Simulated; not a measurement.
# F6Cs2Cu, r2SCAN: a self-consistent calculation at fixed positions

Program: an electronic-structure code (development build), plane waves with its own PAW datasets. The cell is a slab in vacuum. It was generated, and needn't be a real material.

## Input

Lengths are in Å, energies in eV and positions fractional. Keys for the starting density, mixing and convergence are left out.

```yaml
crystal:
  lattice:
    - [6.23884, 0.0, 0.0]
    - [-0.246642, -6.165333, 0.0]
    - [0.0, 0.0, 16.022937]
  atoms:
    - { symbol: F, position: [0.084118, 0.105354, 0.047735] }
    - { symbol: F, position: [0.662113, 0.680321, 0.046313] }
    - { symbol: F, position: [0.894996, 0.90312, 0.170999] }
    - { symbol: F, position: [0.688232, 0.11911, 0.051113] }
    - { symbol: F, position: [0.403842, 0.419588, 0.229801] }
    - { symbol: F, position: [0.116121, 0.690117, 0.067662] }
    - { symbol: Cs, position: [0.891743, 0.38812, 0.193624] }
    - { symbol: Cs, position: [0.414846, 0.909914, 0.196402] }
    - { symbol: Cu, position: [0.903956, 0.918641, 0.059654] }
kpoints:
  mp_grid: { grid: [3, 3, 1], shift: [0.0, 0.0, 0.0] }
magnetization:
  spin_polarized: false
scf:
  occupations: { method: fermi_dirac }
  lower_state_search: "off"
hamiltonian:
  pseudopotentials: { kind: paw }
  xc: r2scan
basis:
  ecutwfc: 500
```

## Result

- Free energy: -22860.4050 eV per cell, -2540.0450 eV per atom (its zero depends on the PAW datasets)
- Energy extrapolated to zero smearing: -22860.2838 eV per cell
- Valence electrons: 79
- k-points at the start of the run: 5
- Spin: not polarised

Electrons near each atom are the smooth valence density's integral over a sphere (radii in Å: F 0.96, Cs 1.40, Cu 1.40). The spheres may overlap, only waves up to 11 Å⁻¹ are summed, and the values aren't ionic charges.

| Atom | Electrons |
|---|---|
| F 1 | 6.81 |
| F 2 | 6.57 |
| F 3 | 6.72 |
| F 4 | 6.62 |
| F 5 | 6.59 |
| F 6 | 6.60 |
| Cs 7 | 6.67 |
| Cs 8 | 6.68 |
| Cu 9 | 20.21 |

Long-wave Fourier components of the smooth valence density, as its integral over the cell times exp(-iG·r), in electrons:

| h k l | d, Å | Re | Im |
|---|---|---|---|
| 0 0 1 | 16.023 | 53.9 | -45.0 |
| 0 0 2 | 8.011 | 12.6 | -46.1 |
| 1 0 0 | 6.234 | 18.0 | 14.9 |
| 0 1 0 | 6.165 | 19.9 | 11.9 |
| 1 0 1 | 5.810 | 23.8 | 9.20 |
| 1 0 -1 | 5.810 | 14.2 | 20.5 |
| 0 1 1 | 5.754 | 24.6 | 5.99 |
| 0 1 -1 | 5.754 | 16.3 | 18.3 |
| 0 0 3 | 5.341 | 1.69 | -24.1 |
| 1 0 2 | 4.920 | 26.7 | -3.81 |
| 1 0 -2 | 4.920 | 4.91 | 27.3 |
| 0 1 2 | 4.886 | 27.1 | -6.00 |
| 0 1 -2 | 4.886 | 6.57 | 25.0 |
| 1 -1 0 | 4.474 | 19.5 | 4.14 |

This state isn't known to be the ground state.
